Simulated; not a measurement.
# NNd, a composed functional +U: a self-consistent calculation at fixed positions

Program: an electronic-structure code (development build), plane waves with its own PAW datasets. The cell is strained, with displaced atoms. It was generated, and needn't be a real material.

## Input

Lengths are in Å, energies in eV and positions fractional. Keys for the starting density, mixing and convergence are left out.

```yaml
crystal:
  lattice:
    - [0.008678, 2.594698, 2.582907]
    - [2.635421, 0.010587, 2.580997]
    - [2.644166, 2.601534, 0.001842]
  atoms:
    - { symbol: "N", position: [0.968653, 0.940569, 0.081017] }
    - { symbol: Nd, position: [0.412152, 0.506234, 0.577579], spin: 3.0 }
kpoints:
  mp_grid: { grid: [6, 6, 6], shift: [0.5, 0.0, 0.0] }
magnetization:
  spin_polarized: true
scf:
  occupations: { method: gaussian, width: 0.2703 }
hamiltonian:
  pseudopotentials: { kind: paw }
  xc: { exchange: { rpbe: 0.32, slater: 0.68 }, correlation: lda }
  hubbard:
    projectors: all-electron-ortho-atomic
    sites: [{ species: Nd, l: f, u_eff: 5.18 }]
basis:
  ecutwfc: 420
```

## Result

- Free energy: -7610.5458 eV per cell, -3805.2729 eV per atom (its zero depends on the PAW datasets)
- Energy extrapolated to zero smearing: -7610.5457 eV per cell
- Valence electrons: 19
- k-points at the start of the run: 108
- Spin: collinear
- Total spin moment of the cell: about 3.0 μB

Electrons near each atom are the smooth valence density's integral over a sphere (radii in Å: N 1.02, Nd 1.40). The spheres may overlap, only waves up to 11 Å⁻¹ are summed, and the values aren't ionic charges. The spin moments are the program's own, from other spheres that don't overlap.

| Atom | Electrons | Spin moment, μB |
|---|---|---|
| N 1 | 4.74 | -0.08 |
| Nd 2 | 11.52 | 2.91 |

Eigenvalues of the Hubbard occupation matrices (spin up; spin down):

- Nd 2 4f: 0.00 0.02 0.02 0.02 1.00 1.00 1.00; 0.00 0.00 0.00 0.01 0.01 0.01 0.01

Long-wave Fourier components of the smooth valence density, as its integral over the cell times exp(-iG·r), in electrons:

| h k l | d, Å | Re | Im |
|---|---|---|---|
| 1 1 1 | 3.014 | -3.05 | 0.05 |
| 0 0 1 | 3.011 | -2.72 | 1.36 |
| 1 0 0 | 3.000 | -2.12 | -2.76 |
| 0 1 0 | 2.997 | -3.26 | 1.55 |
| 0 1 1 | 2.635 | 7.84 | -3.15 |
| 1 0 1 | 2.593 | 8.23 | -0.62 |
| 1 1 0 | 2.581 | 7.19 | 4.25 |
| 1 1 2 | 1.854 | 3.77 | -1.86 |
| 1 0 -1 | 1.844 | 2.53 | 3.22 |
| 1 2 1 | 1.844 | 4.00 | 0.68 |
| 1 -1 0 | 1.842 | 3.70 | 1.07 |
| 2 1 1 | 1.831 | 3.62 | 1.74 |
| 0 1 -1 | 1.828 | 3.21 | 2.31 |
| 1 2 2 | 1.587 | -0.09 | 0.61 |

This state isn't known to be the ground state. An open f shell has many self-consistent states, and a run often ends in a higher one.
